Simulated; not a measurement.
# MnO6MoBa2, LDA: a self-consistent calculation at fixed positions

Program: an electronic-structure code (development build), plane waves with its own PAW datasets. The cell is strained, with displaced atoms. It was generated, and needn't be a real material.

## Input

Lengths are in Å, energies in eV and positions fractional. Keys for the starting density, mixing and convergence are left out.

```yaml
crystal:
  lattice:
    - [0.026631, 4.153286, 4.122635]
    - [4.258547, -0.032744, 4.182011]
    - [4.214142, 4.168256, 0.011661]
  atoms:
    - { symbol: Mn, position: [0.012554, 0.990982, 0.01108] }
    - { symbol: O, position: [0.749288, 0.25589, 0.239629] }
    - { symbol: O, position: [0.280018, 0.707192, 0.238797] }
    - { symbol: O, position: [0.274529, 0.752404, 0.694985] }
    - { symbol: O, position: [0.778015, 0.229572, 0.711092] }
    - { symbol: O, position: [0.286828, 0.272634, 0.724346] }
    - { symbol: O, position: [0.718783, 0.772114, 0.277794] }
    - { symbol: Mo, position: [0.505619, 0.476608, 0.47243] }
    - { symbol: Ba, position: [0.264558, 0.203774, 0.272709] }
    - { symbol: Ba, position: [0.77555, 0.739555, 0.742788] }
kpoints:
  mp_grid: { grid: [4, 4, 4], shift: [0.0, 0.5, 0.5] }
magnetization:
  spin_polarized: true
  magnetic_field: 2.33
scf:
  occupations: { method: fermi_dirac }
hamiltonian:
  pseudopotentials: { kind: paw }
  xc: lda
basis:
  ecutwfc: 420
```

## Result

- Free energy: -23582.1099 eV per cell, -2358.2110 eV per atom (its zero depends on the PAW datasets)
- Energy extrapolated to zero smearing: -23582.0781 eV per cell
- Valence electrons: 85
- k-points at the start of the run: 32
- Spin: collinear
- Total spin moment of the cell: about 4.7 μB

Electrons near each atom are the smooth valence density's integral over a sphere (radii in Å: Mn 1.40, O 0.95, Mo 1.40, Ba 1.40). The spheres may overlap, only waves up to 11 Å⁻¹ are summed, and the values aren't ionic charges. The spin moments are the program's own, from other spheres that don't overlap.

| Atom | Electrons | Spin moment, μB |
|---|---|---|
| Mn 1 | 14.17 | 3.77 |
| O 2 | 5.67 | 0.04 |
| O 3 | 5.66 | 0.03 |
| O 4 | 5.57 | 0.04 |
| O 5 | 5.56 | 0.04 |
| O 6 | 5.73 | 0.03 |
| O 7 | 5.58 | 0.06 |
| Mo 8 | 13.47 | 0.06 |
| Ba 9 | 7.39 | 0.00 |
| Ba 10 | 7.35 | 0.00 |

Long-wave Fourier components of the smooth valence density, as its integral over the cell times exp(-iG·r), in electrons:

| h k l | d, Å | Re | Im |
|---|---|---|---|
| 0 1 0 | 4.881 | 2.66 | -0.63 |
| 1 1 1 | 4.830 | 0.23 | -3.85 |
| 0 0 1 | 4.813 | -3.27 | -3.05 |
| 1 0 0 | 4.790 | -0.77 | -0.47 |
| 0 1 1 | 4.223 | 20.2 | 1.77 |
| 1 0 1 | 4.177 | 21.1 | 2.86 |
| 1 1 0 | 4.146 | 21.6 | 1.00 |
| 1 2 1 | 2.984 | 14.5 | 9.25 |
| 1 -1 0 | 2.976 | 15.3 | 0.10 |
| 1 1 2 | 2.963 | 15.4 | -5.75 |
| 0 1 -1 | 2.959 | 15.0 | 1.37 |
| 1 0 -1 | 2.934 | 15.6 | -2.57 |
| 2 1 1 | 2.926 | 15.1 | 1.22 |
| 0 2 1 | 2.557 | 5.29 | -3.03 |

This state isn't known to be the ground state.
